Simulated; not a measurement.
# In2Te4K2, a composed functional: a self-consistent calculation at fixed positions

Program: an electronic-structure code (development build), plane waves with its own PAW datasets. The cell is a known structure type with other elements put in, at an estimated volume, with no exact symmetry. It was generated, and needn't be a real material.

## Input

Lengths are in Å, energies in eV and positions fractional. Keys for the starting density, mixing and convergence are left out.

```yaml
crystal:
  lattice:
    - [-4.13049265, 4.16058074, 3.6371863]
    - [4.1282352, -4.12447543, 3.59295873]
    - [4.13540737, 4.12939114, -3.59556058]
  atoms:
    - { symbol: In, position: [0.763591, 0.30581, 0.540236] }
    - { symbol: In, position: [0.240421, 0.730608, 0.499101] }
    - { symbol: Te, position: [0.64672, 0.158802, 0.878632] }
    - { symbol: Te, position: [0.164643, 0.315985, 0.46512] }
    - { symbol: Te, position: [0.340251, 0.843498, 0.165806] }
    - { symbol: Te, position: [0.784589, 0.628412, 0.498354] }
    - { symbol: K, position: [0.251938, 0.280331, 0.029728] }
    - { symbol: K, position: [0.717835, 0.749307, 0.971925] }
kpoints:
  mp_grid: { grid: [4, 4, 3], shift: [0.5, 0.5, 0.5] }
magnetization:
  spin_polarized: false
scf:
  occupations: { method: fermi_dirac }
  lower_state_search: "off"
hamiltonian:
  pseudopotentials: { kind: paw }
  xc:
    exchange: { pbe: { weight: 1.0, kappa: 0.997, mu: 0.2617 } }
    correlation: pbe
basis:
  ecutwfc: 420
```

## Result

- Free energy: -42461.5847 eV per cell, -5307.6981 eV per atom (its zero depends on the PAW datasets)
- Energy extrapolated to zero smearing: -42461.5845 eV per cell
- Valence electrons: 108
- k-points at the start of the run: 24
- Spin: not polarised

Electrons near each atom are the smooth valence density's integral over a sphere (radii in Å: In 1.40, Te 1.40, K 1.40). The spheres may overlap, only waves up to 11 Å⁻¹ are summed, and the values aren't ionic charges.

| Atom | Electrons |
|---|---|
| In 1 | 11.75 |
| In 2 | 11.56 |
| Te 3 | 14.17 |
| Te 4 | 14.26 |
| Te 5 | 14.19 |
| Te 6 | 14.46 |
| K 7 | 7.88 |
| K 8 | 7.87 |

Long-wave Fourier components of the smooth valence density, as the integral over the cell of the density times exp(-iG·r), in electrons:

| h k l | d, Å | Re | Im |
|---|---|---|---|
| 0 0 1 | 5.856 | -17.2 | -2.89 |
| 1 -1 0 | 5.849 | -18.7 | -0.95 |
| 1 0 0 | 5.476 | -5.59 | 0.74 |
| 1 0 -1 | 5.443 | 2.73 | 1.32 |
| 0 1 0 | 5.440 | -6.30 | -2.00 |
| 0 1 -1 | 5.422 | 12.2 | -0.17 |
| 1 -1 1 | 4.145 | 5.69 | 2.05 |
| 1 -1 -1 | 4.132 | -0.40 | 5.54 |
| 1 1 -1 | 3.615 | 12.4 | 8.17 |
| 1 0 1 | 3.310 | -35.8 | -0.41 |
| 2 -1 0 | 3.308 | 32.0 | 3.74 |
| 0 1 1 | 3.299 | 31.9 | -1.34 |
| 2 -1 -1 | 3.298 | -27.4 | -2.33 |
| 1 0 -2 | 3.288 | 21.3 | 5.34 |

This state isn't known to be the ground state.
